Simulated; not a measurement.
# RbC6O6, PBE: a self-consistent calculation at fixed positions

Program: an electronic-structure code (development build), plane waves with its own PAW datasets. The system is an isolated atom, molecule or cluster in a periodic box.

## Input

Lengths are in Å, energies in eV and positions fractional. Keys for the starting density, mixing and convergence are left out.

```yaml
crystal:
  lattice:
    - [15.757262, 0.0, 0.0]
    - [0.0, 15.757262, 0.0]
    - [0.0, 0.0, 15.757262]
  atoms:
    - { symbol: Rb, position: [0.5, 0.5, 0.5] }
    - { symbol: C, position: [0.669594744, 0.5, 0.5] }
    - { symbol: O, position: [0.742576967, 0.5, 0.5] }
    - { symbol: C, position: [0.5, 0.669594744, 0.5] }
    - { symbol: O, position: [0.5, 0.742576967, 0.5] }
    - { symbol: C, position: [0.330405256, 0.5, 0.5] }
    - { symbol: O, position: [0.257423033, 0.5, 0.5] }
    - { symbol: C, position: [0.5, 0.330405256, 0.5] }
    - { symbol: O, position: [0.5, 0.257423033, 0.5] }
    - { symbol: C, position: [0.5, 0.5, 0.669594744] }
    - { symbol: O, position: [0.5, 0.5, 0.742576967] }
    - { symbol: C, position: [0.5, 0.5, 0.330405256] }
    - { symbol: O, position: [0.5, 0.5, 0.257423033] }
kpoints:
  mp_grid: { grid: [1, 1, 1], shift: [0.0, 0.0, 0.0] }
magnetization:
  spin_polarized: false
scf:
  occupations: { method: gaussian, width: 0.016 }
  lower_state_search: "off"
hamiltonian:
  pseudopotentials: { kind: paw }
  xc: pbe
basis:
  ecutwfc: 420
```

## Result

- Free energy: -8166.2631 eV per cell, -628.1741 eV per atom (its zero depends on the PAW datasets)
- Energy extrapolated to zero smearing: -8166.2546 eV per cell
- Valence electrons: 69
- k-points at the start of the run: 1
- Spin: not polarised

Electrons near each atom are the smooth valence density's integral over a sphere (radii in Å: Rb 1.40, C 1.06, O 0.95). The spheres may overlap, only waves up to 11 Å⁻¹ are summed, and the values aren't ionic charges.

| Atom | Electrons |
|---|---|
| Rb 1 | 7.64 |
| C 2 | 4.69 |
| O 3 | 5.95 |
| C 4 | 4.69 |
| O 5 | 5.95 |
| C 6 | 4.69 |
| O 7 | 5.95 |
| C 8 | 4.69 |
| O 9 | 5.95 |
| C 10 | 4.69 |
| O 11 | 5.95 |
| C 12 | 4.69 |
| O 13 | 5.95 |

Long-wave Fourier components of the smooth valence density, as its integral over the cell times exp(-iG·r), in electrons:

| h k l | d, Å | Re | Im |
|---|---|---|---|
| 0 0 1 | 15.757 | -52.3 | 0.00 |
| 0 1 0 | 15.757 | -52.3 | 0.00 |
| 1 0 0 | 15.757 | -52.3 | 0.00 |
| 0 1 1 | 11.142 | 36.1 | 0.00 |
| 0 1 -1 | 11.142 | 36.1 | 0.00 |
| 1 0 1 | 11.142 | 36.1 | 0.00 |
| 1 0 -1 | 11.142 | 36.1 | 0.00 |
| 1 1 0 | 11.142 | 36.1 | 0.00 |
| 1 -1 0 | 11.142 | 36.1 | 0.00 |
| 1 1 1 | 9.098 | -20.5 | 0.00 |
| 1 1 -1 | 9.098 | -20.5 | 0.00 |
| 1 -1 1 | 9.098 | -20.5 | 0.00 |
| 1 -1 -1 | 9.098 | -20.5 | 0.00 |
| 0 0 2 | 7.879 | 30.1 | 0.00 |

This state isn't known to be the ground state.
